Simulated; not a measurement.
# Bi2Au2S2, r2SCAN: a self-consistent calculation at fixed positions

Program: an electronic-structure code (development build), plane waves with its own PAW datasets. The cell is a known structure type with other elements put in, at an estimated volume. It was generated, and needn't be a real material.

## Input

Lengths are in Å, energies in eV and positions fractional. Keys for the starting density, mixing and convergence are left out.

```yaml
crystal:
  lattice:
    - [3.174414, 3.88207, 0.0]
    - [3.174414, -3.88207, 0.0]
    - [0.0, 0.0, -6.307707]
  atoms:
    - { symbol: Bi, position: [0.3753, 0.6247, 0.75] }
    - { symbol: Bi, position: [0.6247, 0.3753, 0.25] }
    - { symbol: Au, position: [0.0, 0.0, 0.0] }
    - { symbol: Au, position: [0.0, 0.0, 0.5] }
    - { symbol: S, position: [0.8, 0.2, 0.75] }
    - { symbol: S, position: [0.2, 0.8, 0.25] }
kpoints:
  mp_grid: { grid: [4, 4, 3], shift: [0.0, 0.0, 0.5] }
magnetization:
  spin_polarized: false
scf:
  occupations: { method: fermi_dirac }
  lower_state_search: "off"
hamiltonian:
  pseudopotentials: { kind: paw }
  xc: r2scan
basis:
  ecutwfc: 500
```

## Result

- Free energy: -52959.6679 eV per cell, -8826.6113 eV per atom (its zero depends on the PAW datasets)
- Energy extrapolated to zero smearing: -52959.6319 eV per cell
- Valence electrons: 80
- k-points at the start of the run: 14
- Spin: not polarised

Electrons near each atom are the smooth valence density's integral over a sphere (radii in Å: Bi 1.40, Au 1.40, S 1.32). The spheres may overlap, only waves up to 11 Å⁻¹ are summed, and the values aren't ionic charges.

| Atom | Electrons |
|---|---|
| Bi 1 | 12.58 |
| Bi 2 | 12.58 |
| Au 3 | 18.13 |
| Au 4 | 18.13 |
| S 5 | 5.60 |
| S 6 | 5.60 |

Long-wave Fourier components of the smooth valence density, as its integral over the cell times exp(-iG·r), in electrons:

| h k l | d, Å | Re | Im |
|---|---|---|---|
| 0 1 0 | 4.915 | 17.9 | 0.00 |
| 1 0 0 | 4.915 | 17.9 | 0.00 |
| 1 -1 0 | 3.882 | 22.3 | 0.00 |
| 0 1 1 | 3.877 | -6.95 | 0.00 |
| 0 1 -1 | 3.877 | 6.95 | 0.00 |
| 1 0 1 | 3.877 | 6.95 | 0.00 |
| 1 0 -1 | 3.877 | -6.95 | 0.00 |
| 1 -1 1 | 3.306 | -20.6 | 0.00 |
| 1 -1 -1 | 3.306 | 20.6 | 0.00 |
| 1 1 0 | 3.174 | 46.9 | 0.00 |
| 0 0 2 | 3.154 | 2.52 | 0.00 |
| 0 1 2 | 2.654 | 29.1 | 0.00 |
| 0 1 -2 | 2.654 | 29.1 | 0.00 |
| 1 0 2 | 2.654 | 29.1 | 0.00 |

This state isn't known to be the ground state.
